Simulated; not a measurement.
# Hg2O2, r2SCAN: a self-consistent calculation at fixed positions

Program: an electronic-structure code (development build), plane waves with its own PAW datasets. The cell is a known structure type with other elements put in, then strained and with its atoms displaced. It was generated, and needn't be a real material.

## Input

Lengths are in Å, energies in eV and positions fractional. Keys for the starting density, mixing and convergence are left out.

```yaml
crystal:
  lattice:
    - [1.989745, 3.230224, 0.025346]
    - [-1.837387, 3.142261, -0.022428]
    - [0.076451, 0.002695, 6.039668]
  atoms:
    - { symbol: Hg, position: [0.295876, 0.351669, 0.978066] }
    - { symbol: Hg, position: [0.613772, 0.714407, 0.50237] }
    - { symbol: O, position: [0.320881, 0.331564, 0.382316] }
    - { symbol: O, position: [0.690892, 0.634537, 0.873143] }
kpoints:
  mp_grid: { grid: [5, 6, 3], shift: [0.5, 0.5, 0.5] }
magnetization:
  spin_polarized: false
scf:
  occupations: { method: cold, width: 0.0717 }
  lower_state_search: "off"
hamiltonian:
  pseudopotentials: { kind: paw }
  xc: r2scan
basis:
  ecutwfc: 500
```

## Result

- Free energy: -28788.3911 eV per cell, -7197.0978 eV per atom (its zero depends on the PAW datasets)
- Energy extrapolated to zero smearing: -28788.3911 eV per cell
- Valence electrons: 52
- k-points at the start of the run: 45
- Spin: not polarised

Electrons near each atom are the smooth valence density's integral over a sphere (radii in Å: Hg 1.40, O 0.95). The spheres may overlap, only waves up to 11 Å⁻¹ are summed, and the values aren't ionic charges.

| Atom | Electrons |
|---|---|
| Hg 1 | 18.48 |
| Hg 2 | 18.52 |
| O 3 | 5.52 |
| O 4 | 5.55 |

Long-wave Fourier components of the smooth valence density, as the integral over the cell of the density times exp(-iG·r), in electrons:

| h k l | d, Å | Re | Im |
|---|---|---|---|
| 0 0 1 | 6.038 | -0.42 | 2.87 |
| 1 0 0 | 3.348 | -17.9 | -3.98 |
| 0 1 0 | 3.212 | -16.2 | 1.70 |
| 1 1 0 | 3.184 | -18.8 | -1.40 |
| 0 0 2 | 3.019 | 24.9 | 12.0 |
| 1 0 1 | 2.955 | 1.99 | -14.5 |
| 1 0 -1 | 2.901 | 10.1 | -13.3 |
| 0 1 -1 | 2.861 | -1.15 | -14.6 |
| 1 1 1 | 2.816 | 2.91 | 13.8 |
| 1 1 -1 | 2.816 | -4.92 | 15.4 |
| 0 1 1 | 2.811 | -8.43 | -17.6 |
| 1 0 2 | 2.267 | -7.26 | -6.16 |
| 0 1 -2 | 2.223 | -10.1 | 6.92 |
| 1 0 -2 | 2.218 | -11.9 | 0.34 |

This state isn't known to be the ground state.
